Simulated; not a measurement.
# Cs2Au2I6, r2SCAN: a self-consistent calculation at fixed positions

Program: an electronic-structure code (development build), plane waves with its own PAW datasets. The cell is a known structure type with other elements put in, then strained and with its atoms displaced. It was generated, and needn't be a real material.

## Input

Lengths are in Å, energies in eV and positions fractional. Keys for the starting density, mixing and convergence are left out.

```yaml
crystal:
  lattice:
    - [-0.083298, 5.868689, 5.85034]
    - [5.741576, -0.00461, 5.771652]
    - [5.740795, 5.78922, -0.003829]
  atoms:
    - { symbol: Cs, position: [0.227476, 0.249338, 0.230831] }
    - { symbol: Cs, position: [0.732245, 0.722814, 0.78646] }
    - { symbol: Au, position: [0.945322, 0.039709, 0.029883] }
    - { symbol: Au, position: [0.480844, 0.479037, 0.498604] }
    - { symbol: I, position: [0.721294, 0.250872, 0.289197] }
    - { symbol: I, position: [0.23172, 0.751399, 0.779018] }
    - { symbol: I, position: [0.172774, 0.771511, 0.262498] }
    - { symbol: I, position: [0.729723, 0.253478, 0.778219] }
    - { symbol: I, position: [0.271277, 0.233511, 0.748889] }
    - { symbol: I, position: [0.799102, 0.803127, 0.162779] }
kpoints:
  mp_grid: { grid: [3, 3, 3], shift: [0.5, 0.5, 0.5] }
magnetization:
  spin_polarized: false
scf:
  occupations: { method: methfessel_paxton, width: 0.027 }
  lower_state_search: "off"
hamiltonian:
  pseudopotentials: { kind: paw }
  xc: r2scan
basis:
  ecutwfc: 500
```

## Result

- Free energy: -82872.1738 eV per cell, -8287.2174 eV per atom (its zero depends on the PAW datasets)
- Energy extrapolated to zero smearing: -82872.1737 eV per cell
- Valence electrons: 158
- k-points at the start of the run: 14
- Spin: not polarised

Electrons near each atom are the smooth valence density's integral over a sphere (radii in Å: Cs 1.40, Au 1.40, I 1.40). The spheres may overlap, only waves up to 11 Å⁻¹ are summed, and the values aren't ionic charges.

| Atom | Electrons |
|---|---|
| Cs 1 | 6.67 |
| Cs 2 | 6.68 |
| Au 3 | 18.10 |
| Au 4 | 17.80 |
| I 5 | 15.20 |
| I 6 | 15.08 |
| I 7 | 15.10 |
| I 8 | 15.09 |
| I 9 | 15.12 |
| I 10 | 15.34 |

Long-wave Fourier components of the smooth valence density, as the integral over the cell of the density times exp(-iG·r), in electrons:

| h k l | d, Å | Re | Im |
|---|---|---|---|
| 1 0 0 | 6.801 | 6.00 | 4.51 |
| 0 1 0 | 6.679 | 6.68 | -7.33 |
| 0 0 1 | 6.678 | 10.3 | -1.11 |
| 1 1 1 | 6.671 | 5.27 | -5.68 |
| 1 0 1 | 5.830 | 49.8 | -1.61 |
| 1 1 0 | 5.812 | 50.6 | 22.7 |
| 0 1 1 | 5.782 | 47.1 | 0.03 |
| 2 1 1 | 4.143 | 15.8 | 11.1 |
| 1 -1 0 | 4.135 | 13.1 | -7.50 |
| 1 0 -1 | 4.128 | 14.3 | 23.5 |
| 0 1 -1 | 4.090 | 16.8 | 14.6 |
| 1 1 2 | 4.076 | 11.9 | 13.9 |
| 1 2 1 | 4.071 | 11.8 | 9.76 |
| 2 0 1 | 3.543 | -13.9 | -1.24 |

This state isn't known to be the ground state.
